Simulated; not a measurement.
# Au4P6, PBE: a self-consistent calculation at fixed positions

Program: an electronic-structure code (development build), plane waves with its own PAW datasets. The cell is strained, with displaced atoms. It was generated, and needn't be a real material.

## Input

Lengths are in Å, energies in eV and positions fractional. Keys for the starting density, mixing and convergence are left out.

```yaml
crystal:
  lattice:
    - [5.787752, -0.072339, 0.23753]
    - [2.982952, -7.053983, 0.104196]
    - [1.275956, -0.027144, -4.181942]
  atoms:
    - { symbol: Au, position: [0.100189, 0.789562, 0.00613] }
    - { symbol: Au, position: [0.8902, 0.211677, 0.959969] }
    - { symbol: Au, position: [0.470058, 0.519575, 0.515816] }
    - { symbol: Au, position: [0.005395, 0.503301, 0.51864] }
    - { symbol: P, position: [0.677705, 0.000746, 0.523674] }
    - { symbol: P, position: [0.313159, 0.98937, 0.47392] }
    - { symbol: P, position: [0.558885, 0.233444, 0.815815] }
    - { symbol: P, position: [0.198821, 0.221039, 0.164701] }
    - { symbol: P, position: [0.435117, 0.764061, 0.150946] }
    - { symbol: P, position: [0.801646, 0.764613, 0.832222] }
kpoints:
  mp_grid: { grid: [4, 3, 4], shift: [0.0, 0.0, 0.0] }
magnetization:
  spin_polarized: false
scf:
  occupations: { method: fermi_dirac }
  lower_state_search: "off"
hamiltonian:
  pseudopotentials: { kind: paw }
  xc: pbe
basis:
  ecutwfc: 420
```

## Result

- Free energy: -57130.1384 eV per cell, -5713.0138 eV per atom (its zero depends on the PAW datasets)
- Energy extrapolated to zero smearing: -57130.1241 eV per cell
- Valence electrons: 106
- k-points at the start of the run: 26
- Spin: not polarised

Electrons near each atom are the smooth valence density's integral over a sphere (radii in Å: Au 1.40, P 1.39). The spheres may overlap, only waves up to 11 Å⁻¹ are summed, and the values aren't ionic charges.

| Atom | Electrons |
|---|---|
| Au 1 | 18.36 |
| Au 2 | 18.28 |
| Au 3 | 18.02 |
| Au 4 | 17.99 |
| P 5 | 5.05 |
| P 6 | 5.06 |
| P 7 | 5.47 |
| P 8 | 5.15 |
| P 9 | 5.51 |
| P 10 | 5.49 |

Long-wave Fourier components of the smooth valence density, as the integral over the cell of the density times exp(-iG·r), in electrons:

| h k l | d, Å | Re | Im |
|---|---|---|---|
| 0 1 0 | 7.016 | -15.9 | 2.73 |
| 1 1 0 | 5.246 | 18.2 | 2.20 |
| 1 0 0 | 5.164 | 18.3 | -2.95 |
| 0 0 1 | 4.231 | -0.30 | 6.52 |
| 1 1 1 | 3.760 | 16.9 | 0.67 |
| 1 0 1 | 3.719 | 13.0 | 5.43 |
| 0 1 1 | 3.632 | 32.6 | -3.69 |
| 1 2 0 | 3.632 | -10.7 | -0.72 |
| 0 1 -1 | 3.614 | 25.3 | 1.08 |
| 1 -1 0 | 3.551 | -11.0 | 3.63 |
| 0 2 0 | 3.508 | -1.58 | -3.78 |
| 1 2 1 | 3.018 | -1.80 | 0.14 |
| 1 1 -1 | 2.966 | 21.0 | -2.60 |
| 1 0 -1 | 2.956 | 24.4 | 0.78 |

This state isn't known to be the ground state.
